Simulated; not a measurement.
# Te2Cu3O6Br2, PBE: a self-consistent calculation at fixed positions

Program: an electronic-structure code (development build), plane waves with its own PAW datasets. The cell is strained, with displaced atoms. It was generated, and needn't be a real material.

## Input

Lengths are in Å, energies in eV and positions fractional. Keys for the starting density, mixing and convergence are left out.

```yaml
crystal:
  lattice:
    - [-7.886207, 0.074989, -0.014221]
    - [-1.302849, -3.033388, 4.334563]
    - [-1.360263, 3.080858, 4.350096]
  atoms:
    - { symbol: Te, position: [0.723322, 0.650519, 0.68633] }
    - { symbol: Te, position: [0.219389, 0.355541, 0.362097] }
    - { symbol: Cu, position: [0.646879, 0.074108, 0.072531], spin: 1.0 }
    - { symbol: Cu, position: [0.331534, 0.910181, 0.929519], spin: 1.0 }
    - { symbol: O, position: [0.630748, 0.391938, 0.776037] }
    - { symbol: O, position: [0.370594, 0.210481, 0.610176] }
    - { symbol: O, position: [0.365473, 0.646044, 0.196382] }
    - { symbol: O, position: [0.641111, 0.772999, 0.411875] }
    - { symbol: Cu, position: [0.506565, 0.497182, 0.511826], spin: -1.0 }
    - { symbol: O, position: [0.351528, 0.17734, 0.156162] }
    - { symbol: O, position: [0.635404, 0.884088, 0.842302] }
    - { symbol: Br, position: [0.855336, 0.202672, 0.17924] }
    - { symbol: Br, position: [0.1315, 0.744045, 0.792514] }
kpoints:
  mp_grid: { grid: [3, 4, 4], shift: [0.0, 0.0, 0.0] }
magnetization:
  spin_polarized: true
scf:
  occupations: { method: cold, width: 0.0625 }
hamiltonian:
  pseudopotentials: { kind: paw }
  xc: pbe
basis:
  ecutwfc: 420
```

## Result

- Free energy: -42793.1966 eV per cell, -3291.7844 eV per atom (its zero depends on the PAW datasets)
- Energy extrapolated to zero smearing: -42793.1964 eV per cell
- Valence electrons: 139
- k-points at the start of the run: 26
- Spin: collinear
- Total spin moment of the cell: about 0.6 μB

Electrons near each atom are the smooth valence density's integral over a sphere (radii in Å: Te 1.40, Cu 1.40, O 0.95, Br 1.40). The spheres may overlap, only waves up to 11 Å⁻¹ are summed, and the values aren't ionic charges. The spin moments are the program's own, from other spheres that don't overlap.

| Atom | Electrons | Spin moment, μB |
|---|---|---|
| Te 1 | 16.93 | 0.00 |
| Te 2 | 14.96 | 0.00 |
| Cu 3 | 19.15 | 0.41 |
| Cu 4 | 19.50 | 0.26 |
| O 5 | 6.18 | 0.01 |
| O 6 | 5.79 | -0.01 |
| O 7 | 5.84 | 0.00 |
| O 8 | 6.06 | 0.01 |
| Cu 9 | 19.40 | -0.34 |
| O 10 | 5.79 | 0.02 |
| O 11 | 5.89 | 0.05 |
| Br 12 | 6.20 | 0.04 |
| Br 13 | 6.09 | 0.04 |

Long-wave Fourier components of the smooth valence density, as its integral over the cell times exp(-iG·r), in electrons:

| h k l | d, Å | Re | Im |
|---|---|---|---|
| 1 0 0 | 7.543 | -52.0 | -0.31 |
| 0 0 1 | 5.012 | 4.05 | 4.25 |
| 0 1 0 | 4.988 | -0.16 | 1.41 |
| 1 0 1 | 4.575 | -9.24 | -4.04 |
| 1 1 0 | 4.490 | -6.09 | -1.69 |
| 1 1 1 | 4.353 | 17.6 | 3.06 |
| 0 1 1 | 4.345 | 25.0 | -0.42 |
| 1 -1 0 | 3.894 | 7.15 | 2.58 |
| 1 0 -1 | 3.864 | 12.0 | 4.38 |
| 2 0 0 | 3.772 | -22.8 | -10.7 |
| 2 1 1 | 3.376 | -10.5 | -4.63 |
| 1 -1 -1 | 3.365 | -78.8 | -4.31 |
| 2 0 1 | 3.317 | -11.1 | 4.67 |
| 2 1 0 | 3.259 | -12.7 | 1.58 |

This state isn't known to be the ground state.
